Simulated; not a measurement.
# Te4Cr2F, PBEsol: a self-consistent calculation at fixed positions

Program: an electronic-structure code (development build), plane waves with its own PAW datasets. The cell is a crystal's, with a point defect. It was generated, and needn't be a real material.

## Input

Lengths are in Å, energies in eV and positions fractional. Keys for the starting density, mixing and convergence are left out.

```yaml
crystal:
  lattice:
    - [-3.410446, 3.464505, 2.965498]
    - [3.434686, -3.423633, 2.94616]
    - [3.439733, 3.45292, -2.917976]
  atoms:
    - { symbol: Te, position: [0.623503, 0.110901, 0.780194] }
    - { symbol: Te, position: [0.154589, 0.331796, 0.521355] }
    - { symbol: Te, position: [0.332232, 0.840974, 0.179312] }
    - { symbol: Te, position: [0.886912, 0.710136, 0.543836] }
    - { symbol: Cr, position: [0.232411, 0.242403, 0.971497] }
    - { symbol: Cr, position: [0.763237, 0.776089, 0.001801] }
    - { symbol: F, position: [0.509648, 0.277231, 0.546923] }
kpoints:
  mp_grid: { grid: [4, 4, 4], shift: [0.5, 0.5, 0.0] }
magnetization:
  spin_polarized: false
scf:
  occupations: { method: fermi_dirac }
  lower_state_search: "off"
hamiltonian:
  pseudopotentials: { kind: paw }
  xc: pbesol
basis:
  ecutwfc: 420
```

## Result

- Free energy: -35098.4147 eV per cell, -5014.0592 eV per atom (its zero depends on the PAW datasets)
- Energy extrapolated to zero smearing: -35098.2385 eV per cell
- Valence electrons: 99
- k-points at the start of the run: 32
- Spin: not polarised

Electrons near each atom are the smooth valence density's integral over a sphere (radii in Å: Te 1.40, Cr 1.40, F 0.96). The spheres may overlap, only waves up to 11 Å⁻¹ are summed, and the values aren't ionic charges.

| Atom | Electrons |
|---|---|
| Te 1 | 14.22 |
| Te 2 | 14.08 |
| Te 3 | 14.06 |
| Te 4 | 14.08 |
| Cr 5 | 13.14 |
| Cr 6 | 13.06 |
| F 7 | 6.85 |

Long-wave Fourier components of the smooth valence density, as its integral over the cell times exp(-iG·r), in electrons:

| h k l | d, Å | Re | Im |
|---|---|---|---|
| 0 0 1 | 4.896 | 0.51 | 9.96 |
| 1 -1 0 | 4.855 | 10.1 | -4.16 |
| 1 0 0 | 4.524 | -2.45 | -3.80 |
| 0 1 0 | 4.500 | 8.37 | -2.50 |
| 1 0 -1 | 4.464 | 4.82 | 0.46 |
| 0 1 -1 | 4.463 | -2.19 | 6.46 |
| 1 -1 1 | 3.458 | 5.57 | 9.50 |
| 1 -1 -1 | 3.437 | 2.62 | 3.39 |
| 1 1 -1 | 2.955 | 17.8 | -0.90 |
| 1 0 1 | 2.764 | -19.2 | -1.64 |
| 0 1 1 | 2.752 | 26.2 | 7.18 |
| 2 -1 0 | 2.740 | 27.3 | 4.25 |
| 0 1 -2 | 2.727 | -24.4 | -4.88 |
| 1 -2 0 | 2.724 | -21.9 | 1.40 |

This state isn't known to be the ground state.
